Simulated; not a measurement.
# Cd6Zr2, r2SCAN: a self-consistent calculation at fixed positions

Program: an electronic-structure code (development build), plane waves with its own PAW datasets. The cell is disordered. It was generated, and needn't be a real material.

## Input

Lengths are in Å, energies in eV and positions fractional. Keys for the starting density, mixing and convergence are left out.

```yaml
crystal:
  lattice:
    - [5.801974, -0.174338, 0.096933]
    - [0.450315, 5.603654, -2.315186]
    - [-0.459966, 0.324631, 5.547264]
  atoms:
    - { symbol: Cd, position: [0.064794, 0.63549, 0.127253] }
    - { symbol: Cd, position: [0.660615, 0.866392, 0.054412] }
    - { symbol: Cd, position: [0.292196, 0.177455, 0.949381] }
    - { symbol: Cd, position: [0.714793, 0.338523, 0.268371] }
    - { symbol: Cd, position: [0.937735, 0.898089, 0.646229] }
    - { symbol: Cd, position: [0.141309, 0.331901, 0.522828] }
    - { symbol: Zr, position: [0.424502, 0.74081, 0.544644] }
    - { symbol: Zr, position: [0.694149, 0.359703, 0.774562] }
kpoints:
  mp_grid: { grid: [3, 3, 4], shift: [0.5, 0.5, 0.5] }
magnetization:
  spin_polarized: false
scf:
  occupations: { method: gaussian, width: 0.0234 }
  lower_state_search: "off"
hamiltonian:
  pseudopotentials: { kind: paw }
  xc: r2scan
basis:
  ecutwfc: 500
```

## Result

- Free energy: -57996.7693 eV per cell, -7249.5962 eV per atom (its zero depends on the PAW datasets)
- Energy extrapolated to zero smearing: -57996.7679 eV per cell
- Valence electrons: 144
- k-points at the start of the run: 18
- Spin: not polarised

Electrons near each atom are the smooth valence density's integral over a sphere (radii in Å: Cd 1.40, Zr 1.40). The spheres may overlap, only waves up to 11 Å⁻¹ are summed, and the values aren't ionic charges.

| Atom | Electrons |
|---|---|
| Cd 1 | 18.84 |
| Cd 2 | 18.86 |
| Cd 3 | 18.85 |
| Cd 4 | 19.00 |
| Cd 5 | 18.85 |
| Cd 6 | 18.80 |
| Zr 7 | 9.89 |
| Zr 8 | 9.98 |

Long-wave Fourier components of the smooth valence density, as the integral over the cell of the density times exp(-iG·r), in electrons:

| h k l | d, Å | Re | Im |
|---|---|---|---|
| 1 0 0 | 5.791 | 14.0 | 5.88 |
| 0 1 0 | 5.735 | -2.62 | -7.08 |
| 0 0 1 | 5.252 | 7.71 | -2.06 |
| 0 1 -1 | 4.726 | 8.43 | -12.3 |
| 1 1 0 | 4.114 | -17.2 | 11.2 |
| 1 -1 0 | 4.037 | 4.67 | -1.96 |
| 1 0 -1 | 4.007 | -24.6 | 1.99 |
| 1 1 -1 | 3.789 | -27.3 | 9.33 |
| 1 0 1 | 3.783 | -3.02 | 7.71 |
| 1 -1 1 | 3.547 | -7.66 | 12.7 |
| 0 1 1 | 3.361 | 10.5 | 24.1 |
| 0 2 -1 | 2.961 | 7.08 | -30.2 |
| 1 -1 -1 | 2.940 | -3.15 | -42.6 |
| 2 0 0 | 2.896 | -14.3 | -23.1 |

This state isn't known to be the ground state.
